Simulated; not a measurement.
# WN2Fe, revPBE0: a self-consistent calculation at fixed positions

Program: an electronic-structure code (development build), plane waves with its own PAW datasets. The cell is a crystal's, with a point defect. It was generated, and needn't be a real material.

## Input

Lengths are in Å, energies in eV and positions fractional. Keys for the starting density, mixing and convergence are left out.

```yaml
crystal:
  lattice:
    - [1.556549, 2.763025, -0.082377]
    - [-1.622322, 2.801, -0.014107]
    - [-0.107214, -1.960046, 5.977479]
  atoms:
    - { symbol: W, position: [0.967052, 0.043217, 0.035678], spin: 1.0 }
    - { symbol: "N", position: [0.177864, 0.171201, 0.564705] }
    - { symbol: "N", position: [0.882273, 0.741765, 0.507958] }
    - { symbol: Fe, position: [0.490851, 0.441155, 0.397352], spin: -4.0 }
kpoints:
  mp_grid: { grid: [7, 6, 3], shift: [0, 0, 0] }
magnetization:
  spin_polarized: true
scf:
  occupations: { method: gaussian, width: 0.0132 }
hamiltonian:
  pseudopotentials: { kind: paw }
  xc: revpbe0
basis:
  ecutwfc: 420
```

## Result

- Free energy: -15631.1331 eV per cell, -3907.7833 eV per atom (its zero depends on the PAW datasets)
- Energy extrapolated to zero smearing: -15631.1331 eV per cell
- Valence electrons: 40
- k-points at the start of the run: 64
- Spin: collinear
- Total spin moment of the cell: about 0.1 μB

Electrons near each atom are the smooth valence density's integral over a sphere (radii in Å: W 1.40, N 1.02, Fe 1.40). The spheres may overlap, only waves up to 11 Å⁻¹ are summed, and the values aren't ionic charges. The spin moments are the program's own, from other spheres that don't overlap.

| Atom | Electrons | Spin moment, μB |
|---|---|---|
| W 1 | 11.95 | 1.94 |
| N 2 | 4.77 | 0.22 |
| N 3 | 4.94 | 0.28 |
| Fe 4 | 16.52 | -2.99 |

Long-wave Fourier components of the smooth valence density, as the integral over the cell of the density times exp(-iG·r), in electrons:

| h k l | d, Å | Re | Im |
|---|---|---|---|
| 0 0 1 | 5.938 | -8.77 | -9.29 |
| 0 0 2 | 2.969 | 15.0 | 4.83 |
| 0 1 0 | 2.763 | -2.44 | -5.27 |
| 1 1 -1 | 2.762 | -1.17 | 4.37 |
| 1 0 0 | 2.675 | -0.94 | -0.03 |
| 1 0 -1 | 2.650 | 9.93 | -3.42 |
| 0 1 -1 | 2.645 | 14.1 | -4.30 |
| 1 1 0 | 2.627 | 11.7 | 3.57 |
| 1 1 -2 | 2.397 | 9.75 | -6.31 |
| 0 1 1 | 2.385 | 9.53 | 5.69 |
| 1 0 1 | 2.272 | 10.1 | 6.76 |
| 1 0 -2 | 2.227 | 4.53 | 12.7 |
| 0 1 -2 | 2.174 | 0.99 | 9.82 |
| 1 1 1 | 2.155 | 3.46 | -9.67 |

This state isn't known to be the ground state. A hybrid can settle in a wrong state on a partly filled d or f shell, so these values are doubtful.
